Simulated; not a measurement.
# NdO3, PBE: a self-consistent calculation at fixed positions

Program: an electronic-structure code (development build), plane waves with its own PAW datasets. The system is an isolated atom, molecule or cluster in a periodic box.

## Input

Lengths are in Å, energies in eV and positions fractional. Keys for the starting density, mixing and convergence are left out.

```yaml
crystal:
  lattice:
    - [14.379695, 0.0, 0.0]
    - [0.0, 14.379695, 0.0]
    - [0.0, 0.0, 14.379695]
  atoms:
    - { symbol: Nd, position: [0.5, 0.5, 0.5], spin: -4.52 }
    - { symbol: O, position: [0.639570118, 0.5, 0.557337751] }
    - { symbol: O, position: [0.430214941, 0.620871268, 0.557337751] }
    - { symbol: O, position: [0.430214941, 0.379128732, 0.557337751] }
kpoints:
  mp_grid: { grid: [1, 1, 1], shift: [0.0, 0.0, 0.0] }
magnetization:
  spin_polarized: true
scf:
  occupations: { method: fermi_dirac, width: 0.0605 }
  lower_state_search: "off"
hamiltonian:
  pseudopotentials: { kind: paw }
  xc: pbe
basis:
  ecutwfc: 420
```

## Result

- Free energy: -9027.9755 eV per cell, -2256.9939 eV per atom (its zero depends on the PAW datasets)
- Valence electrons: 32
- Spin: collinear
- Total spin moment of the cell: about 0.0 μB

Electrons near each atom are the smooth valence density's integral over a sphere (radii in Å: Nd 1.40, O 0.95). The spheres may overlap, only waves up to 11 Å⁻¹ are summed, and the values aren't ionic charges. The spin moments are the program's own, from other spheres that don't overlap.

| Atom | Electrons | Spin moment, μB |
|---|---|---|
| Nd 1 | 11.71 | -2.56 |
| O 2 | 5.34 | 0.84 |
| O 3 | 5.34 | 0.84 |
| O 4 | 5.34 | 0.84 |

Long-wave Fourier components of the smooth valence density, as its integral over the cell times exp(-iG·r), in electrons:

| h k l | d, Å | Re | Im |
|---|---|---|---|
| 0 0 1 | 14.380 | -30.1 | 6.72 |
| 0 1 0 | 14.380 | -27.8 | 0.00 |
| 1 0 0 | 14.380 | -27.8 | -0.51 |
| 0 1 1 | 10.168 | 26.2 | -5.40 |
| 0 1 -1 | 10.168 | 26.2 | 5.40 |
| 1 0 1 | 10.168 | 26.4 | -4.93 |
| 1 0 -1 | 10.168 | 26.0 | 5.87 |
| 1 1 0 | 10.168 | 24.0 | -0.95 |
| 1 -1 0 | 10.168 | 24.0 | -0.95 |
| 1 1 1 | 8.302 | -22.4 | 5.12 |
| 1 1 -1 | 8.302 | -23.1 | -3.36 |
| 1 -1 1 | 8.302 | -22.4 | 5.12 |
| 1 -1 -1 | 8.302 | -23.1 | -3.36 |
| 0 0 2 | 7.190 | 24.9 | -11.9 |

This state isn't known to be the ground state.
